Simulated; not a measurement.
# C4H6, r2SCANh: a self-consistent calculation at fixed positions

Program: an electronic-structure code (development build), plane waves with its own PAW datasets. The cell is strained, with displaced atoms. It was generated, and needn't be a real material.

## Input

Lengths are in Å, energies in eV and positions fractional. Keys for the starting density, mixing and convergence are left out.

```yaml
crystal:
  lattice:
    - [3.611151, 3.153761, -0.009466]
    - [3.592082, -3.132614, -0.079163]
    - [0.836287, -0.040905, -3.991997]
  atoms:
    - { symbol: C, position: [0.062727, 0.082286, 0.919657] }
    - { symbol: C, position: [0.910676, 0.931264, 0.128974] }
    - { symbol: C, position: [0.2828, 0.273483, 0.714884] }
    - { symbol: C, position: [0.702483, 0.735163, 0.290363] }
    - { symbol: H, position: [0.266865, 0.282061, 0.431448] }
    - { symbol: H, position: [0.744956, 0.727328, 0.560617] }
    - { symbol: H, position: [0.470511, 0.217912, 0.753334] }
    - { symbol: H, position: [0.768968, 0.506466, 0.214215] }
    - { symbol: H, position: [0.516141, 0.790702, 0.238651] }
    - { symbol: H, position: [0.213174, 0.488041, 0.792792] }
kpoints:
  mp_grid: { grid: [2, 2, 3], shift: [0, 0, 0] }
magnetization:
  spin_polarized: false
scf:
  occupations: { method: fermi_dirac, width: 0.127 }
hamiltonian:
  pseudopotentials: { kind: paw }
  xc: r2scanh
basis:
  ecutwfc: 500
```

## Result

The hybrid ran on the mesh above. Its free energy and density were then corrected to a 4×4×5 mesh, by adding the change that an r2SCAN run showed between the two meshes.

- Free energy: -1099.8238 eV per cell, -109.9824 eV per atom (its zero depends on the PAW datasets)
- Valence electrons: 22
- k-points at the start of the run: 8
- Spin: not polarised

Electrons near each atom are the smooth valence density's integral over a sphere (radii in Å: C 1.06, H 0.66). The spheres may overlap, only waves up to 11 Å⁻¹ are summed, and the values aren't ionic charges.

| Atom | Electrons |
|---|---|
| C 1 | 4.45 |
| C 2 | 4.55 |
| C 3 | 4.66 |
| C 4 | 4.72 |
| H 5 | 0.79 |
| H 6 | 0.81 |
| H 7 | 1.10 |
| H 8 | 0.77 |
| H 9 | 1.09 |
| H 10 | 0.84 |

Long-wave Fourier components of the smooth valence density, as its integral over the cell times exp(-iG·r), in electrons:

| h k l | d, Å | Re | Im |
|---|---|---|---|
| 1 0 0 | 4.711 | 2.64 | 0.35 |
| 0 1 0 | 4.662 | 3.39 | -0.25 |
| 0 0 1 | 3.981 | 2.20 | -0.72 |
| 1 1 0 | 3.516 | -4.01 | 0.08 |
| 0 1 1 | 3.300 | 10.9 | -1.19 |
| 1 0 1 | 3.254 | 11.1 | -0.13 |
| 1 -1 0 | 3.143 | 10.8 | 0.96 |
| 1 1 1 | 2.975 | 2.45 | -0.60 |
| 1 0 -1 | 2.864 | -2.85 | 0.14 |
| 0 1 -1 | 2.813 | -3.11 | 0.30 |
| 1 -1 -1 | 2.494 | 0.27 | 0.69 |
| 1 -1 1 | 2.441 | 1.54 | -0.05 |
| 1 1 -1 | 2.390 | 5.15 | 0.15 |
| 2 0 0 | 2.355 | -1.95 | 0.11 |

This state isn't known to be the ground state.
